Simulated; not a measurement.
# BeCl4, a composed functional: a self-consistent calculation at fixed positions

Program: an electronic-structure code (development build), plane waves with its own PAW datasets. The system is an isolated atom, molecule or cluster in a periodic box.

## Input

Lengths are in Å, energies in eV and positions fractional. Keys for the starting density, mixing and convergence are left out.

```yaml
crystal:
  lattice:
    - [14.760558, 0.0, 0.0]
    - [0.0, 14.540915, 0.0]
    - [0.0, 0.0, 14.34079]
  atoms:
    - { symbol: Be, position: [0.506171677, 0.524358162, 0.520383252] }
    - { symbol: Cl, position: [0.604078224, 0.567685523, 0.592489247] }
    - { symbol: Cl, position: [0.395921776, 0.542242378, 0.587418965] }
    - { symbol: Cl, position: [0.520989933, 0.401902247, 0.48678304] }
    - { symbol: Cl, position: [0.500251099, 0.598097753, 0.407510753] }
kpoints:
  mp_grid: { grid: [1, 1, 1], shift: [0.0, 0.0, 0.0] }
magnetization:
  spin_polarized: false
scf:
  occupations: { method: fermi_dirac }
  lower_state_search: "off"
hamiltonian:
  pseudopotentials: { kind: paw }
  xc: { exchange: r2scan, correlation: pbesol }
basis:
  ecutwfc: 500
```

## Result

- Free energy: -4442.0859 eV per cell, -888.4172 eV per atom (its zero depends on the PAW datasets)
- Energy extrapolated to zero smearing: -4441.8846 eV per cell
- Valence electrons: 30
- k-points at the start of the run: 1
- Spin: not polarised

Electrons near each atom are the smooth valence density's integral over a sphere (radii in Å: Be 1.31, Cl 1.28). The spheres may overlap, only waves up to 11 Å⁻¹ are summed, and the values aren't ionic charges.

| Atom | Electrons |
|---|---|
| Be 1 | 3.52 |
| Cl 2 | 6.16 |
| Cl 3 | 6.14 |
| Cl 4 | 6.17 |
| Cl 5 | 6.12 |

Long-wave Fourier components of the smooth valence density, as its integral over the cell times exp(-iG·r), in electrons:

| h k l | d, Å | Re | Im |
|---|---|---|---|
| 1 0 0 | 14.761 | -26.2 | 0.98 |
| 0 1 0 | 14.541 | -25.7 | 4.87 |
| 0 0 1 | 14.341 | -25.7 | 3.22 |
| 1 1 0 | 10.359 | 22.1 | -4.40 |
| 1 -1 0 | 10.359 | 22.4 | 3.27 |
| 1 0 1 | 10.286 | 22.5 | -2.53 |
| 1 0 -1 | 10.286 | 22.6 | 0.79 |
| 0 1 1 | 10.210 | 21.3 | -6.83 |
| 0 1 -1 | 10.210 | 22.6 | 0.04 |
| 1 1 1 | 8.397 | -19.1 | 4.70 |
| 1 1 -1 | 8.397 | -19.2 | 1.46 |
| 1 -1 1 | 8.397 | -19.4 | 0.34 |
| 1 -1 -1 | 8.397 | -18.9 | -4.45 |
| 2 0 0 | 7.380 | 17.0 | -1.76 |

This state isn't known to be the ground state.
